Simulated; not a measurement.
# Ru2N2, r2SCAN +U: a self-consistent calculation at fixed positions

Program: an electronic-structure code (development build), plane waves with its own PAW datasets. The cell is a known structure type with other elements put in, at an estimated volume. It was generated, and needn't be a real material.

## Input

Lengths are in Å, energies in eV and positions fractional. Keys for the starting density, mixing and convergence are left out.

```yaml
crystal:
  lattice:
    - [4.35920606, 2.17960303, 2.17960303]
    - [2.17960303, 4.35920606, 2.17960303]
    - [2.17960303, 2.17960303, 4.35920606]
  symmetry: { detect: false, time_reversal: true }
  atoms:
    - { symbol: Ru, position: [0.0, 0.0, 0.0], spin: 2.0 }
    - { symbol: Ru, position: [0.5, 0.5, 0.5], spin: -2.0 }
    - { symbol: "N", position: [0.25, 0.25, 0.25] }
    - { symbol: "N", position: [0.75, 0.75, 0.75] }
kpoints:
  mp_grid: { grid: [7, 7, 7], shift: [0.5, 0.5, 0.5] }
magnetization:
  spin_polarized: true
scf:
  occupations: { method: fermi_dirac, width: 0.0588 }
hamiltonian:
  pseudopotentials: { kind: paw }
  xc: r2scan
  hubbard:
    sites: [{ species: Ru, l: d, u_eff: 1.26 }]
    projectors: all-electron-ortho-atomic
basis:
  ecutwfc: 500
```

## Result

- Free energy: -12545.8383 eV per cell, -3136.4596 eV per atom (its zero depends on the PAW datasets)
- Energy extrapolated to zero smearing: -12545.8285 eV per cell
- Valence electrons: 42
- k-points at the start of the run: 172
- Spin: collinear
- Total spin moment of the cell: about 2.3 μB

Electrons near each atom are the smooth valence density's integral over a sphere (radii in Å: Ru 1.40, N 1.02). The spheres may overlap, only waves up to 11 Å⁻¹ are summed, and the values aren't ionic charges. The spin moments are the program's own, from other spheres that don't overlap.

| Atom | Electrons | Spin moment, μB |
|---|---|---|
| Ru 1 | 15.25 | 0.84 |
| Ru 2 | 15.28 | 0.77 |
| N 3 | 4.93 | 0.20 |
| N 4 | 4.93 | 0.20 |

Long-wave Fourier components of the smooth valence density, as its integral over the cell times exp(-iG·r), in electrons:

| h k l | d, Å | Re | Im |
|---|---|---|---|
| 0 0 1 | 2.629 | -0.05 | 0.00 |
| 0 1 0 | 2.629 | -0.05 | 0.00 |
| 1 0 0 | 2.629 | -0.05 | 0.00 |
| 1 0 1 | 2.517 | 10.4 | 0.00 |
| 0 1 1 | 2.517 | 10.4 | 0.00 |
| 1 1 0 | 2.517 | 10.4 | 0.00 |
| 2 2 2 | 2.517 | 10.4 | 0.00 |
| 1 1 2 | 2.180 | 17.9 | 0.00 |
| 1 2 1 | 2.180 | 17.9 | 0.00 |
| 2 1 1 | 2.180 | 17.9 | 0.00 |
| 1 2 2 | 2.000 | 0.05 | 0.00 |
| 2 1 2 | 2.000 | 0.05 | 0.00 |
| 2 2 1 | 2.000 | 0.05 | 0.00 |
| 2 2 3 | 1.678 | 0.05 | 0.00 |

This state isn't known to be the ground state.
